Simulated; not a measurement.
# Sr2H2I2Pb2F2Cl2, a composed functional: a self-consistent calculation at fixed positions

Program: an electronic-structure code (development build), plane waves with its own PAW datasets. The cell is a stack of two films. It was generated, and needn't be a real material.

## Input

Lengths are in Å, energies in eV and positions fractional. Keys for the starting density, mixing and convergence are left out.

```yaml
crystal:
  lattice:
    - [4.128517, -0.0578, 0.011955]
    - [-0.139684, 10.622621, 0.025561]
    - [0.019005, 0.016814, 6.913558]
  atoms:
    - { symbol: Sr, position: [0.508927, 0.880894, 0.349661] }
    - { symbol: Sr, position: [0.025017, 0.567174, 0.188647] }
    - { symbol: H, position: [0.999445, 0.793122, 0.142224] }
    - { symbol: H, position: [0.508478, 0.654718, 0.422956] }
    - { symbol: I, position: [0.510959, 0.390229, 0.350073] }
    - { symbol: I, position: [0.023302, 0.060926, 0.205251] }
    - { symbol: Pb, position: [0.398806, 0.742919, 0.75257] }
    - { symbol: Pb, position: [0.891571, 0.29724, 0.786676] }
    - { symbol: F, position: [0.397031, 0.076756, 0.941658] }
    - { symbol: F, position: [0.89584, 0.960213, 0.584119] }
    - { symbol: Cl, position: [0.383575, 0.456536, 0.877969] }
    - { symbol: Cl, position: [0.87344, 0.573462, 0.666169] }
kpoints:
  mp_grid: { grid: [4, 2, 3], shift: [0.5, 0.5, 0.5] }
magnetization:
  spin_polarized: false
scf:
  occupations: { method: methfessel_paxton, width: 0.094 }
  lower_state_search: "off"
hamiltonian:
  pseudopotentials: { kind: paw }
  xc: { exchange: r2scan, correlation: pbesol }
basis:
  ecutwfc: 500
```

## Result

- Free energy: -49903.2926 eV per cell, -4158.6077 eV per atom (its zero depends on the PAW datasets)
- Energy extrapolated to zero smearing: -49903.2928 eV per cell
- Valence electrons: 112
- k-points at the start of the run: 12
- Spin: not polarised

Electrons near each atom are the smooth valence density's integral over a sphere (radii in Å: Sr 1.40, H 0.66, I 1.40, Pb 1.40, F 0.96, Cl 1.28). The spheres may overlap, only waves up to 11 Å⁻¹ are summed, and the values aren't ionic charges.

| Atom | Electrons |
|---|---|
| Sr 1 | 8.10 |
| Sr 2 | 8.06 |
| H 3 | 0.61 |
| H 4 | 0.62 |
| I 5 | 15.22 |
| I 6 | 15.12 |
| Pb 7 | 11.79 |
| Pb 8 | 11.70 |
| F 9 | 6.64 |
| F 10 | 6.67 |
| Cl 11 | 6.34 |
| Cl 12 | 6.31 |

Long-wave Fourier components of the smooth valence density, as its integral over the cell times exp(-iG·r), in electrons:

| h k l | d, Å | Re | Im |
|---|---|---|---|
| 0 1 0 | 10.620 | -3.07 | -4.40 |
| 0 0 1 | 6.913 | -2.04 | -3.48 |
| 0 1 1 | 5.807 | -3.26 | -15.7 |
| 0 1 -1 | 5.781 | 9.18 | 1.47 |
| 0 2 0 | 5.310 | 15.2 | 6.71 |
| 0 2 1 | 4.221 | 0.31 | -38.7 |
| 0 2 -1 | 4.201 | 0.29 | 5.28 |
| 1 0 0 | 4.127 | -0.80 | -1.01 |
| 1 -1 0 | 3.883 | 4.75 | 4.33 |
| 1 1 0 | 3.812 | 16.6 | -8.56 |
| 1 0 1 | 3.553 | 2.73 | -12.3 |
| 0 3 0 | 3.540 | 14.7 | -15.6 |
| 1 0 -1 | 3.535 | 8.40 | -8.64 |
| 0 0 2 | 3.457 | -29.1 | 9.51 |

This state isn't known to be the ground state.
